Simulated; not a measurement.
# Os2Y4, PBE with spin-orbit coupling: a self-consistent calculation at fixed positions

Program: an electronic-structure code (development build), plane waves with its own PAW datasets. The cell is a known structure type with other elements put in, at an estimated volume. It was generated, and needn't be a real material.

## Input

Lengths are in Å, energies in eV and positions fractional. Keys for the starting density, mixing and convergence are left out.

```yaml
crystal:
  lattice:
    - [5.97768444, 0.0, 0.0]
    - [0.0, 5.97768444, 0.0]
    - [0.0, 0.0, 4.22912884]
  atoms:
    - { symbol: Os, position: [0.0, 0.0, 0.0], spin: 2, spin_axis: [0.0, 0.0, 1.0] }
    - { symbol: Os, position: [0.5, 0.5, 0.5], spin: 2, spin_axis: [0.0, 0.0, 1.0] }
    - { symbol: "Y", position: [0.3081, 0.3081, 0.0] }
    - { symbol: "Y", position: [0.1919, 0.8081, 0.5] }
    - { symbol: "Y", position: [0.6919, 0.6919, 0.0] }
    - { symbol: "Y", position: [0.8081, 0.1919, 0.5] }
kpoints:
  mp_grid: { grid: [3, 3, 4], shift: [0.0, 0.0, 0.5] }
magnetization:
  noncollinear: true
  spin_orbit: true
scf:
  occupations: { method: methfessel_paxton, width: 0.0473 }
hamiltonian:
  pseudopotentials: { kind: paw_fr }
  xc: pbe
basis:
  ecutwfc: 420
```

## Result

- Free energy: -38224.4136 eV per cell, -6370.7356 eV per atom (its zero depends on the PAW datasets)
- Energy extrapolated to zero smearing: -38224.4128 eV per cell
- Valence electrons: 76
- k-points at the start of the run: 6
- Spin: spinor wavefunctions, with every site's spin moment under 0.01 μB

Electrons near each atom are the smooth valence density's integral over a sphere (radii in Å: Os 1.40, Y 1.40). The spheres may overlap, only waves up to 11 Å⁻¹ are summed, and the values aren't ionic charges.

| Atom | Electrons |
|---|---|
| Os 1 | 15.26 |
| Os 2 | 15.26 |
| Y 3 | 9.18 |
| Y 4 | 9.18 |
| Y 5 | 9.18 |
| Y 6 | 9.18 |

Long-wave Fourier components of the smooth valence density, as its integral over the cell times exp(-iG·r), in electrons:

| h k l | d, Å | Re | Im |
|---|---|---|---|
| 1 1 0 | 4.227 | 27.9 | 0.00 |
| 1 -1 0 | 4.227 | 27.9 | 0.00 |
| 0 1 1 | 3.453 | 12.3 | 0.00 |
| 0 1 -1 | 3.453 | 12.3 | 0.00 |
| 1 0 1 | 3.453 | 12.3 | 0.00 |
| 1 0 -1 | 3.453 | 12.3 | 0.00 |
| 1 1 1 | 2.990 | -18.3 | 0.00 |
| 1 1 -1 | 2.990 | -18.3 | 0.00 |
| 1 -1 1 | 2.990 | 18.3 | 0.00 |
| 1 -1 -1 | 2.990 | 18.3 | 0.00 |
| 0 2 0 | 2.989 | 2.54 | 0.00 |
| 2 0 0 | 2.989 | 2.54 | 0.00 |
| 1 2 0 | 2.673 | 11.4 | 0.00 |
| 1 -2 0 | 2.673 | -11.4 | 0.00 |

This state isn't known to be the ground state.
